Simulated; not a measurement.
# NaO3, a composed functional: a self-consistent calculation at fixed positions

Program: an electronic-structure code (development build), plane waves with its own PAW datasets. The cell is disordered. It was generated, and needn't be a real material.

## Input

Lengths are in Å, energies in eV and positions fractional. Keys for the starting density, mixing and convergence are left out.

```yaml
crystal:
  lattice:
    - [3.340667, 0.738099, -0.447065]
    - [0.079467, 4.470878, 0.839472]
    - [0.61544, -0.39373, 3.828725]
  atoms:
    - { symbol: Na, position: [0.807823, 0.939827, 0.777024] }
    - { symbol: O, position: [0.055315, 0.320601, 0.299195] }
    - { symbol: O, position: [0.42809, 0.486364, 0.937564] }
    - { symbol: O, position: [0.508725, 0.49356, 0.43643] }
kpoints:
  mp_grid: { grid: [5, 4, 5], shift: [0.0, 0.0, 0.0] }
magnetization:
  spin_polarized: false
scf:
  occupations: { method: cold, width: 0.111 }
  lower_state_search: "off"
hamiltonian:
  pseudopotentials: { kind: paw }
  xc:
    exchange: { pbe: { weight: 1.0, kappa: 0.475, mu: 0.2311 } }
    correlation: lyp
basis:
  ecutwfc: 420
```

## Result

- Free energy: -3176.5084 eV per cell, -794.1271 eV per atom (its zero depends on the PAW datasets)
- Energy extrapolated to zero smearing: -3176.5080 eV per cell
- Valence electrons: 27
- k-points at the start of the run: 51
- Spin: not polarised

Electrons near each atom are the smooth valence density's integral over a sphere (radii in Å: Na 1.40, O 0.95). The spheres may overlap, only waves up to 11 Å⁻¹ are summed, and the values aren't ionic charges.

| Atom | Electrons |
|---|---|
| Na 1 | 8.14 |
| O 2 | 5.19 |
| O 3 | 5.24 |
| O 4 | 5.18 |

Long-wave Fourier components of the smooth valence density, as the integral over the cell of the density times exp(-iG·r), in electrons:

| h k l | d, Å | Re | Im |
|---|---|---|---|
| 0 1 0 | 4.438 | -5.54 | -2.55 |
| 0 0 1 | 3.883 | -0.14 | 2.51 |
| 1 0 0 | 3.378 | -1.88 | 3.13 |
| 0 1 1 | 3.055 | -4.55 | 9.27 |
| 1 1 0 | 2.998 | 4.80 | 5.68 |
| 0 1 -1 | 2.806 | 7.15 | -6.16 |
| 1 0 -1 | 2.566 | 5.80 | 0.78 |
| 1 0 1 | 2.532 | -6.59 | -1.40 |
| 1 -1 0 | 2.458 | 10.6 | 9.03 |
| 1 1 1 | 2.428 | -8.83 | 5.74 |
| 1 1 -1 | 2.322 | 9.25 | 1.37 |
| 0 2 0 | 2.219 | 8.34 | 7.11 |
| 1 -1 -1 | 2.133 | 2.19 | -2.88 |
| 1 2 0 | 2.057 | -8.32 | 6.05 |

This state isn't known to be the ground state.
